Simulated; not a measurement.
# VBr2, a composed functional: a self-consistent calculation at fixed positions

Program: an electronic-structure code (development build), plane waves with its own PAW datasets. The cell is a known structure type with other elements put in, at an estimated volume. It was generated, and needn't be a real material.

## Input

Lengths are in Å, energies in eV and positions fractional. Keys for the starting density, mixing and convergence are left out.

```yaml
crystal:
  lattice:
    - [1.188949, -3.655959, 0.0]
    - [0.0, 2.021306, -3.270165]
    - [6.215412, 0.0, 0.0]
  atoms:
    - { symbol: V, position: [0.0, 0.0, 0.0], spin: 2.0 }
    - { symbol: Br, position: [0.5, 0.75, 0.75] }
    - { symbol: Br, position: [0.5, 0.25, 0.25] }
kpoints:
  mp_grid: { grid: [6, 6, 3], shift: [0, 0, 0] }
magnetization:
  spin_polarized: true
scf:
  occupations: { method: fermi_dirac }
hamiltonian:
  pseudopotentials: { kind: paw }
  xc:
    exchange: pbe
    correlation: pbe
    exx: [{ coeff: 0.163, omega: 0.567 }, { coeff: 0.066 }]
basis:
  ecutwfc: 420
```

## Result

- Free energy: -8483.7201 eV per cell, -2827.9067 eV per atom (its zero depends on the PAW datasets)
- Energy extrapolated to zero smearing: -8483.7201 eV per cell
- Valence electrons: 27
- k-points at the start of the run: 34
- Spin: collinear
- Total spin moment of the cell: about 3.0 μB

Electrons near each atom are the smooth valence density's integral over a sphere (radii in Å: V 1.40, Br 1.40). The spheres may overlap, only waves up to 11 Å⁻¹ are summed, and the values aren't ionic charges. The spin moments are the program's own, from other spheres that don't overlap.

| Atom | Electrons | Spin moment, μB |
|---|---|---|
| V 1 | 11.87 | 2.60 |
| Br 2 | 6.16 | -0.02 |
| Br 3 | 6.16 | -0.02 |

Long-wave Fourier components of the smooth valence density, as the integral over the cell of the density times exp(-iG·r), in electrons:

| h k l | d, Å | Re | Im |
|---|---|---|---|
| 0 0 1 | 5.806 | 11.2 | 0.00 |
| 0 1 0 | 3.270 | 8.82 | 0.00 |
| 1 0 1 | 3.270 | 8.82 | 0.00 |
| 1 -1 0 | 3.270 | 8.82 | 0.00 |
| 0 1 1 | 3.110 | 2.44 | 0.00 |
| 1 0 0 | 3.110 | 2.44 | 0.00 |
| 1 -1 1 | 3.110 | 2.44 | 0.00 |
| 0 0 2 | 2.903 | 2.86 | 0.00 |
| 0 1 -1 | 2.645 | 11.9 | 0.00 |
| 1 0 2 | 2.645 | 11.9 | 0.00 |
| 1 -1 -1 | 2.645 | 11.9 | 0.00 |
| 0 1 2 | 2.407 | 6.97 | 0.00 |
| 1 0 -1 | 2.407 | 6.97 | 0.00 |
| 1 -1 2 | 2.407 | 6.97 | 0.00 |

This state isn't known to be the ground state.
